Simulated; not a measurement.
# Zr2H2Ru2, r2SCAN with spin-orbit coupling: a self-consistent calculation at fixed positions

Program: an electronic-structure code (development build), plane waves with its own PAW datasets. The cell is a known structure type with other elements put in, at an estimated volume. It was generated, and needn't be a real material.

## Input

Lengths are in Å, energies in eV and positions fractional. Keys for the starting density, mixing and convergence are left out.

```yaml
crystal:
  lattice:
    - [3.504299, 0.0, 0.0]
    - [0.0, 3.504299, 0.0]
    - [0.0, 0.0, 6.005251]
  atoms:
    - { symbol: Zr, position: [0.0, 0.5, 0.155] }
    - { symbol: Zr, position: [0.5, 0.0, 0.845] }
    - { symbol: H, position: [0.0, 0.0, 0.0] }
    - { symbol: H, position: [0.5, 0.5, 0.0] }
    - { symbol: Ru, position: [0.0, 0.5, 0.68] }
    - { symbol: Ru, position: [0.5, 0.0, 0.32] }
kpoints:
  mp_grid: { grid: [5, 5, 3], shift: [0.0, 0.0, 0.5] }
magnetization:
  noncollinear: true
  spin_orbit: true
scf:
  occupations: { method: fermi_dirac, width: 0.1296 }
hamiltonian:
  pseudopotentials: { kind: paw_fr }
  xc: r2scan
basis:
  ecutwfc: 500
```

## Result

- Free energy: -20180.1854 eV per cell, -3363.3642 eV per atom (its zero depends on the PAW datasets)
- Energy extrapolated to zero smearing: -20180.0767 eV per cell
- Valence electrons: 58
- k-points at the start of the run: 12
- Spin: spinor wavefunctions, with every site's spin moment under 0.01 μB

Electrons near each atom are the smooth valence density's integral over a sphere (radii in Å: Zr 1.40, H 0.66, Ru 1.40). The spheres may overlap, only waves up to 11 Å⁻¹ are summed, and the values aren't ionic charges.

| Atom | Electrons |
|---|---|
| Zr 1 | 10.48 |
| Zr 2 | 10.48 |
| H 3 | 0.77 |
| H 4 | 0.77 |
| Ru 5 | 15.22 |
| Ru 6 | 15.22 |

Long-wave Fourier components of the smooth valence density, as its integral over the cell times exp(-iG·r), in electrons:

| h k l | d, Å | Re | Im |
|---|---|---|---|
| 0 0 1 | 6.005 | 0.95 | 0.00 |
| 0 1 1 | 3.027 | 0.00 | -7.84 |
| 0 1 -1 | 3.027 | 0.00 | 7.84 |
| 1 0 1 | 3.027 | 0.00 | 7.84 |
| 1 0 -1 | 3.027 | 0.00 | -7.84 |
| 0 0 2 | 3.003 | -15.5 | 0.00 |
| 1 1 0 | 2.478 | -23.6 | 0.00 |
| 1 -1 0 | 2.478 | -23.6 | 0.00 |
| 1 1 1 | 2.291 | 2.47 | 0.00 |
| 1 1 -1 | 2.291 | 2.47 | 0.00 |
| 1 -1 1 | 2.291 | 2.47 | 0.00 |
| 1 -1 -1 | 2.291 | 2.47 | 0.00 |
| 0 1 2 | 2.280 | 0.00 | 18.3 |
| 0 1 -2 | 2.280 | 0.00 | -18.3 |

This state isn't known to be the ground state.
